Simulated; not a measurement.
# Re2Cu2O12Sr4, PBE +U: a self-consistent calculation at fixed positions

Program: an electronic-structure code (development build), plane waves with its own PAW datasets. The cell is a known structure type with other elements put in, at an estimated volume. It was generated, and needn't be a real material.

## Input

Lengths are in Å, energies in eV and positions fractional. Keys for the starting density, mixing and convergence are left out.

```yaml
crystal:
  lattice:
    - [5.66645523, 5.66645523, 0.0]
    - [8.49968284, 2.83322761, -4.04551838]
    - [2.83322761, 8.49968284, -4.04551838]
  atoms:
    - { symbol: Re, position: [0.0, 0.5, 0.5], spin: -4.52 }
    - { symbol: Re, position: [0.5, 0.0, 0.0], spin: -4.52 }
    - { symbol: Cu, position: [0.0, 0.0, 0.0], spin: 4.99 }
    - { symbol: Cu, position: [0.5, 0.5, 0.5], spin: 4.99 }
    - { symbol: O, position: [0.2569, 0.0292, 0.9708] }
    - { symbol: O, position: [0.7569, 0.5292, 0.4708] }
    - { symbol: O, position: [0.0292, 0.7431, 0.2569] }
    - { symbol: O, position: [0.5292, 0.2431, 0.7569] }
    - { symbol: O, position: [0.2431, 0.4708, 0.5292] }
    - { symbol: O, position: [0.7431, 0.9708, 0.0292] }
    - { symbol: O, position: [0.4708, 0.7569, 0.2431] }
    - { symbol: O, position: [0.9708, 0.2569, 0.7431] }
    - { symbol: O, position: [0.0142, 0.2429, 0.2429] }
    - { symbol: O, position: [0.5142, 0.7429, 0.7429] }
    - { symbol: O, position: [0.4858, 0.2571, 0.2571] }
    - { symbol: O, position: [0.9858, 0.7571, 0.7571] }
    - { symbol: Sr, position: [0.25, 0.0, 0.5] }
    - { symbol: Sr, position: [0.75, 0.5, 0.0] }
    - { symbol: Sr, position: [0.25, 0.5, 0.0] }
    - { symbol: Sr, position: [0.75, 0.0, 0.5] }
kpoints:
  mp_grid: { grid: [5, 3, 3], shift: [0.5, 0.5, 0.5] }
magnetization:
  spin_polarized: true
scf:
  occupations: { method: fermi_dirac }
  lower_state_search: "off"
hamiltonian:
  pseudopotentials: { kind: paw }
  xc: pbe
  hubbard:
    projectors: all-electron-ortho-atomic
    sites: [{ species: Cu, l: d, u_eff: 2.81 }]
basis:
  ecutwfc: 420
```

## Result

- Free energy: -55981.2567 eV per cell, -2799.0628 eV per atom (its zero depends on the PAW datasets)
- Valence electrons: 180
- Spin: collinear
- Total spin moment of the cell: about -0.4 μB

Electrons near each atom are the smooth valence density's integral over a sphere (radii in Å: Re 1.40, Cu 1.40, O 0.95, Sr 1.40). The spheres may overlap, only waves up to 11 Å⁻¹ are summed, and the values aren't ionic charges. The spin moments are the program's own, from other spheres that don't overlap.

| Atom | Electrons | Spin moment, μB |
|---|---|---|
| Re 1 | 14.26 | 0.04 |
| Re 2 | 14.26 | 0.04 |
| Cu 3 | 18.84 | -0.19 |
| Cu 4 | 18.84 | -0.19 |
| O 5 | 5.68 | -0.01 |
| O 6 | 5.68 | -0.01 |
| O 7 | 5.68 | -0.01 |
| O 8 | 5.68 | -0.01 |
| O 9 | 5.68 | -0.01 |
| O 10 | 5.68 | -0.01 |
| O 11 | 5.68 | -0.01 |
| O 12 | 5.68 | -0.01 |
| O 13 | 5.68 | -0.01 |
| O 14 | 5.68 | -0.01 |
| O 15 | 5.68 | -0.01 |
| O 16 | 5.68 | -0.01 |
| Sr 17 | 7.97 | 0.00 |
| Sr 18 | 7.97 | 0.00 |
| Sr 19 | 7.97 | 0.00 |
| Sr 20 | 7.97 | 0.00 |

Long-wave Fourier components of the smooth valence density, as its integral over the cell times exp(-iG·r), in electrons:

| h k l | d, Å | Re | Im |
|---|---|---|---|
| 1 0 1 | 4.641 | 8.53 | 0.00 |
| 1 1 0 | 4.641 | 8.53 | 0.00 |
| 1 1 2 | 4.641 | 8.53 | 0.00 |
| 1 2 1 | 4.641 | 8.53 | 0.00 |
| 0 1 1 | 4.045 | 48.9 | 0.00 |
| 0 1 -1 | 4.007 | 47.3 | 0.00 |
| 2 2 2 | 4.007 | 47.3 | 0.00 |
| 2 1 1 | 2.847 | 42.4 | 0.00 |
| 2 3 3 | 2.847 | 42.4 | 0.00 |
| 0 0 2 | 2.847 | 42.4 | 0.00 |
| 0 2 0 | 2.847 | 42.4 | 0.00 |
| 2 1 3 | 2.833 | 45.8 | 0.00 |
| 2 3 1 | 2.833 | 45.8 | 0.00 |
| 1 0 -1 | 2.435 | 14.5 | 0.00 |

This state isn't known to be the ground state.
